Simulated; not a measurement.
# Br2Li2S8Ni, PBE: a self-consistent calculation at fixed positions

Program: an electronic-structure code (development build), plane waves with its own PAW datasets. The cell is a known structure type with other elements put in, then strained and with its atoms displaced. It was generated, and needn't be a real material.

## Input

Lengths are in Å, energies in eV and positions fractional. Keys for the starting density, mixing and convergence are left out.

```yaml
crystal:
  lattice:
    - [6.575805, -0.098971, -0.151763]
    - [-3.328029, 6.448598, 0.076803]
    - [-0.009386, 2.765374, 6.987104]
  atoms:
    - { symbol: Br, position: [0.270987, 0.534922, 0.681874] }
    - { symbol: Br, position: [0.730317, 0.452766, 0.330731] }
    - { symbol: Li, position: [0.037739, 0.074371, 0.252879] }
    - { symbol: Li, position: [0.973353, 0.943829, 0.735543] }
    - { symbol: S, position: [0.967979, 0.261883, 0.914355] }
    - { symbol: S, position: [0.025852, 0.751777, 0.074094] }
    - { symbol: S, position: [0.518663, 0.759821, 0.788732] }
    - { symbol: S, position: [0.47927, 0.248628, 0.210524] }
    - { symbol: S, position: [0.547862, 0.71987, 0.321038] }
    - { symbol: S, position: [0.453556, 0.2787, 0.678964] }
    - { symbol: S, position: [0.04076, 0.720544, 0.546553] }
    - { symbol: S, position: [0.968449, 0.272805, 0.459853] }
    - { symbol: Ni, position: [0.507439, 0.982537, 0.990578] }
kpoints:
  mp_grid: { grid: [3, 3, 3], shift: [0.0, 0.5, 0.5] }
magnetization:
  spin_polarized: false
scf:
  occupations: { method: fermi_dirac, width: 0.0842 }
  lower_state_search: "off"
hamiltonian:
  pseudopotentials: { kind: paw }
  xc: pbe
basis:
  ecutwfc: 420
```

## Result

- Free energy: -19023.5343 eV per cell, -1463.3488 eV per atom (its zero depends on the PAW datasets)
- Energy extrapolated to zero smearing: -19023.3557 eV per cell
- Valence electrons: 86
- k-points at the start of the run: 14
- Spin: not polarised

Electrons near each atom are the smooth valence density's integral over a sphere (radii in Å: Br 1.40, Li 1.40, S 1.32, Ni 1.38). The spheres may overlap, only waves up to 11 Å⁻¹ are summed, and the values aren't ionic charges.

| Atom | Electrons |
|---|---|
| Br 1 | 6.32 |
| Br 2 | 6.24 |
| Li 3 | 2.54 |
| Li 4 | 2.57 |
| S 5 | 5.18 |
| S 6 | 5.09 |
| S 7 | 5.35 |
| S 8 | 5.33 |
| S 9 | 5.00 |
| S 10 | 5.01 |
| S 11 | 5.06 |
| S 12 | 5.09 |
| Ni 13 | 16.93 |

Long-wave Fourier components of the smooth valence density, as its integral over the cell times exp(-iG·r), in electrons:

| h k l | d, Å | Re | Im |
|---|---|---|---|
| 0 0 1 | 6.985 | 8.53 | 1.71 |
| 0 1 0 | 5.949 | 7.21 | 1.12 |
| 1 -1 0 | 5.784 | -13.2 | 2.74 |
| 1 0 0 | 5.727 | -12.8 | 0.50 |
| 0 1 1 | 5.675 | 19.4 | 3.06 |
| 1 -1 -1 | 4.964 | -4.48 | 3.76 |
| 1 0 1 | 4.817 | -6.41 | 0.14 |
| 1 0 -1 | 4.121 | -21.2 | 1.26 |
| 1 -1 1 | 4.076 | -23.7 | 0.93 |
| 0 1 -1 | 3.879 | 21.7 | 1.23 |
| 0 1 2 | 3.655 | 16.6 | 3.21 |
| 1 -2 -1 | 3.563 | -20.2 | 4.09 |
| 0 0 2 | 3.493 | 5.76 | 1.75 |
| 1 1 1 | 3.482 | -20.8 | -1.58 |

This state isn't known to be the ground state.
